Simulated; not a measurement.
# Ir3ZrB2, a composed functional: a self-consistent calculation at fixed positions

Program: an electronic-structure code (development build), plane waves with its own PAW datasets. The cell is a known structure type with other elements put in, then strained and with its atoms displaced. It was generated, and needn't be a real material.

## Input

Lengths are in Å, energies in eV and positions fractional. Keys for the starting density, mixing and convergence are left out.

```yaml
crystal:
  lattice:
    - [2.674961, 4.544236, -0.136919]
    - [-2.662109, 4.536816, -0.103832]
    - [-0.019613, -0.082393, 3.119789]
  atoms:
    - { symbol: Ir, position: [0.483436, 0.511079, 0.552863] }
    - { symbol: Ir, position: [0.498393, 0.995192, 0.462891] }
    - { symbol: Ir, position: [0.009014, 0.513617, 0.447554] }
    - { symbol: Zr, position: [0.032689, 0.006737, 0.013212] }
    - { symbol: B, position: [0.317837, 0.336596, 0.917368] }
    - { symbol: B, position: [0.634012, 0.710484, 0.996838] }
kpoints:
  mp_grid: { grid: [4, 4, 6], shift: [0.0, 0.0, 0.0] }
magnetization:
  spin_polarized: false
scf:
  occupations: { method: fermi_dirac, width: 0.0105 }
  lower_state_search: "off"
hamiltonian:
  pseudopotentials: { kind: paw }
  xc: { exchange: r2scan, correlation: pbe }
basis:
  ecutwfc: 500
```

## Result

- Free energy: -40350.0726 eV per cell, -6725.0121 eV per atom (its zero depends on the PAW datasets)
- Energy extrapolated to zero smearing: -40350.0721 eV per cell
- Valence electrons: 69
- k-points at the start of the run: 52
- Spin: not polarised

Electrons near each atom are the smooth valence density's integral over a sphere (radii in Å: Ir 1.40, Zr 1.40, B 1.15). The spheres may overlap, only waves up to 11 Å⁻¹ are summed, and the values aren't ionic charges.

| Atom | Electrons |
|---|---|
| Ir 1 | 16.63 |
| Ir 2 | 16.75 |
| Ir 3 | 16.56 |
| Zr 4 | 9.96 |
| B 5 | 3.57 |
| B 6 | 3.52 |

Long-wave Fourier components of the smooth valence density, as its integral over the cell times exp(-iG·r), in electrons:

| h k l | d, Å | Re | Im |
|---|---|---|---|
| 1 0 0 | 4.604 | -7.27 | -4.44 |
| 0 1 0 | 4.595 | -6.43 | 2.39 |
| 1 1 0 | 4.536 | -7.31 | -0.30 |
| 0 0 1 | 3.116 | -20.8 | -2.08 |
| 1 -1 0 | 2.668 | -2.00 | 1.32 |
| 1 1 -1 | 2.634 | 12.3 | -9.41 |
| 2 1 0 | 2.634 | -1.92 | -0.87 |
| 1 2 0 | 2.628 | -2.14 | -4.03 |
| 1 0 -1 | 2.627 | 11.4 | 4.69 |
| 0 1 -1 | 2.599 | 11.2 | 1.35 |
| 0 1 1 | 2.560 | 12.1 | -4.16 |
| 1 0 1 | 2.537 | 11.9 | -3.80 |
| 1 1 1 | 2.507 | 10.8 | 4.27 |
| 2 0 0 | 2.302 | 24.5 | -1.06 |

This state isn't known to be the ground state.
